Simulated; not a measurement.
# Ba2CuBrO2, a composed functional: a self-consistent calculation at fixed positions

Program: an electronic-structure code (development build), plane waves with its own PAW datasets. The cell is strained, with displaced atoms. It was generated, and needn't be a real material.

## Input

Lengths are in Å, energies in eV and positions fractional. Keys for the starting density, mixing and convergence are left out.

```yaml
crystal:
  lattice:
    - [4.368752, -0.060791, 0.040389]
    - [-2.237023, 3.863498, -0.035853]
    - [-2.109413, 1.266684, 9.706563]
  atoms:
    - { symbol: Ba, position: [0.711326, 0.22211, 0.215421] }
    - { symbol: Ba, position: [0.293992, 0.781439, 0.748337] }
    - { symbol: Cu, position: [0.485786, 0.492289, 0.519449], spin: 1.0 }
    - { symbol: Br, position: [0.005584, 0.994961, 0.00085] }
    - { symbol: O, position: [0.469516, 0.597355, 0.320727] }
    - { symbol: O, position: [0.549872, 0.41825, 0.697173] }
kpoints:
  mp_grid: { grid: [3, 3, 1], shift: [0, 0, 0] }
magnetization:
  spin_polarized: true
scf:
  occupations: { method: fermi_dirac, width: 0.0885 }
hamiltonian:
  pseudopotentials: { kind: paw }
  xc:
    exchange: pbe
    correlation: pbe
    exx: { coeff: 0.287, omega: 0.248 }
basis:
  ecutwfc: 420
```

## Result

The hybrid ran on the mesh above. Its free energy and density were then corrected to a 5×5×2 mesh, by adding the change that a PBE run showed between the two meshes.

- Free energy: -22460.9117 eV per cell, -3743.4853 eV per atom (its zero depends on the PAW datasets)
- Valence electrons: 58
- k-points at the start of the run: 5
- Spin: collinear, with every site's spin moment under 0.01 μB

Electrons near each atom are the smooth valence density's integral over a sphere (radii in Å: Ba 1.40, Cu 1.40, Br 1.40, O 0.95). The spheres may overlap, only waves up to 11 Å⁻¹ are summed, and the values aren't ionic charges.

| Atom | Electrons |
|---|---|
| Ba 1 | 7.35 |
| Ba 2 | 7.39 |
| Cu 3 | 19.13 |
| Br 4 | 6.16 |
| O 5 | 5.61 |
| O 6 | 5.75 |

Long-wave Fourier components of the smooth valence density, as its integral over the cell times exp(-iG·r), in electrons:

| h k l | d, Å | Re | Im |
|---|---|---|---|
| 0 0 1 | 9.730 | -14.5 | 2.64 |
| 0 0 2 | 4.865 | 1.52 | -5.98 |
| 0 1 0 | 3.803 | -18.9 | -0.20 |
| 1 -1 -1 | 3.797 | -21.7 | -3.23 |
| 1 -1 0 | 3.732 | 17.4 | 0.33 |
| 1 0 0 | 3.725 | -24.2 | -0.92 |
| 0 1 1 | 3.699 | 19.1 | -2.90 |
| 1 0 -1 | 3.622 | 16.2 | 4.37 |
| 0 1 -1 | 3.404 | 25.3 | 1.66 |
| 1 -1 -2 | 3.370 | 26.4 | 2.21 |
| 1 0 1 | 3.352 | 27.8 | -0.04 |
| 0 0 3 | 3.244 | -4.30 | 3.00 |
| 1 -1 1 | 3.239 | -9.03 | 0.55 |
| 0 1 2 | 3.192 | -12.1 | 1.98 |

This state isn't known to be the ground state.
